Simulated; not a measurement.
# Ga6Ti2Ru2, PBE: a self-consistent calculation at fixed positions

Program: an electronic-structure code (development build), plane waves with its own PAW datasets. The cell is a known structure type with other elements put in, at an estimated volume. It was generated, and needn't be a real material.

## Input

Lengths are in Å, energies in eV and positions fractional. Keys for the starting density, mixing and convergence are left out.

```yaml
crystal:
  lattice:
    - [2.749983, -5.282672, 0.0]
    - [0.0, 3.357111, -4.919235]
    - [6.448954, 0.0, 0.0]
  atoms:
    - { symbol: Ga, position: [0.823, 0.779, 0.735] }
    - { symbol: Ga, position: [0.486, 0.044, 0.735] }
    - { symbol: Ga, position: [0.221, 0.442, 0.735] }
    - { symbol: Ga, position: [0.177, 0.221, 0.265] }
    - { symbol: Ga, position: [0.514, 0.956, 0.265] }
    - { symbol: Ga, position: [0.779, 0.558, 0.265] }
    - { symbol: Ti, position: [0.707, 0.8535, 0.4395] }
    - { symbol: Ti, position: [0.293, 0.1465, 0.5605] }
    - { symbol: Ru, position: [0.2902, 0.6451, 0.0647] }
    - { symbol: Ru, position: [0.7098, 0.3549, 0.9353] }
kpoints:
  mp_grid: { grid: [4, 4, 4], shift: [0.0, 0.0, 0.0] }
magnetization:
  spin_polarized: false
scf:
  occupations: { method: fermi_dirac }
  lower_state_search: "off"
hamiltonian:
  pseudopotentials: { kind: paw }
  xc: pbe
basis:
  ecutwfc: 420
```

## Result

- Free energy: -39445.9960 eV per cell, -3944.5996 eV per atom (its zero depends on the PAW datasets)
- Energy extrapolated to zero smearing: -39445.8447 eV per cell
- Valence electrons: 134
- k-points at the start of the run: 14
- Spin: not polarised

Electrons near each atom are the smooth valence density's integral over a sphere (radii in Å: Ga 1.40, Ti 1.40, Ru 1.40). The spheres may overlap, only waves up to 11 Å⁻¹ are summed, and the values aren't ionic charges.

| Atom | Electrons |
|---|---|
| Ga 1 | 12.47 |
| Ga 2 | 12.47 |
| Ga 3 | 12.47 |
| Ga 4 | 12.47 |
| Ga 5 | 12.47 |
| Ga 6 | 12.47 |
| Ti 7 | 11.73 |
| Ti 8 | 11.73 |
| Ru 9 | 15.27 |
| Ru 10 | 15.27 |

Long-wave Fourier components of the smooth valence density, as its integral over the cell times exp(-iG·r), in electrons:

| h k l | d, Å | Re | Im |
|---|---|---|---|
| 0 0 1 | 5.456 | -0.30 | 0.00 |
| 0 1 0 | 4.919 | 0.39 | 0.00 |
| 1 0 1 | 4.919 | 0.39 | 0.00 |
| 1 -1 0 | 4.919 | 0.39 | 0.00 |
| 0 1 1 | 4.363 | -19.2 | 0.00 |
| 1 0 0 | 4.363 | -19.2 | 0.00 |
| 1 -1 1 | 4.363 | -19.2 | 0.00 |
| 0 1 -1 | 3.206 | -25.0 | 0.00 |
| 1 -1 -1 | 3.206 | -25.0 | 0.00 |
| 1 0 2 | 3.206 | -25.0 | 0.00 |
| 2 -1 1 | 2.978 | 8.24 | 0.00 |
| 1 1 1 | 2.978 | 8.24 | 0.00 |
| 1 -2 0 | 2.978 | 8.24 | 0.00 |
| 0 1 2 | 2.764 | -1.20 | 0.00 |

This state isn't known to be the ground state.
